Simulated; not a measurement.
# Re2Br2K4, r2SCAN: a self-consistent calculation at fixed positions

Program: an electronic-structure code (development build), plane waves with its own PAW datasets. The cell is a known structure type with other elements put in, at an estimated volume. It was generated, and needn't be a real material.

## Input

Lengths are in Å, energies in eV and positions fractional. Keys for the starting density, mixing and convergence are left out.

```yaml
crystal:
  lattice:
    - [5.07245, 3.977115, 0.0]
    - [5.07245, -3.977115, 0.0]
    - [0.0, 0.0, -6.165717]
  atoms:
    - { symbol: Re, position: [0.24794, 0.75206, 0.75] }
    - { symbol: Re, position: [0.75206, 0.24794, 0.25] }
    - { symbol: Br, position: [0.5, 0.5, 0.0] }
    - { symbol: Br, position: [0.5, 0.5, 0.5] }
    - { symbol: K, position: [0.69043, 0.96835, 0.75] }
    - { symbol: K, position: [0.30957, 0.03165, 0.25] }
    - { symbol: K, position: [0.96835, 0.69043, 0.25] }
    - { symbol: K, position: [0.03165, 0.30957, 0.75] }
kpoints:
  mp_grid: { grid: [3, 3, 3], shift: [0.0, 0.0, 0.0] }
magnetization:
  spin_polarized: false
scf:
  occupations: { method: fermi_dirac }
  lower_state_search: "off"
hamiltonian:
  pseudopotentials: { kind: paw }
  xc: r2scan
basis:
  ecutwfc: 500
```

## Result

- Free energy: -33509.0929 eV per cell, -4188.6366 eV per atom (its zero depends on the PAW datasets)
- Energy extrapolated to zero smearing: -33508.8843 eV per cell
- Valence electrons: 80
- k-points at the start of the run: 8
- Spin: not polarised

Electrons near each atom are the smooth valence density's integral over a sphere (radii in Å: Re 1.40, Br 1.40, K 1.40). The spheres may overlap, only waves up to 11 Å⁻¹ are summed, and the values aren't ionic charges.

| Atom | Electrons |
|---|---|
| Re 1 | 13.41 |
| Re 2 | 13.41 |
| Br 3 | 6.25 |
| Br 4 | 6.25 |
| K 5 | 7.85 |
| K 6 | 7.85 |
| K 7 | 7.85 |
| K 8 | 7.85 |

Long-wave Fourier components of the smooth valence density, as its integral over the cell times exp(-iG·r), in electrons:

| h k l | d, Å | Re | Im |
|---|---|---|---|
| 0 1 0 | 6.260 | -1.62 | 0.00 |
| 1 0 0 | 6.260 | -1.62 | 0.00 |
| 1 1 0 | 5.072 | 19.3 | 0.00 |
| 0 1 1 | 4.393 | -12.9 | 0.00 |
| 0 1 -1 | 4.393 | 12.9 | 0.00 |
| 1 0 1 | 4.393 | 12.9 | 0.00 |
| 1 0 -1 | 4.393 | -12.9 | 0.00 |
| 1 -1 0 | 3.977 | -17.1 | 0.00 |
| 1 -1 1 | 3.342 | -21.1 | 0.00 |
| 1 -1 -1 | 3.342 | 21.1 | 0.00 |
| 0 2 0 | 3.130 | -8.91 | 0.00 |
| 2 0 0 | 3.130 | -8.91 | 0.00 |
| 1 2 0 | 3.112 | -19.1 | 0.00 |
| 2 1 0 | 3.112 | -19.1 | 0.00 |

This state isn't known to be the ground state.
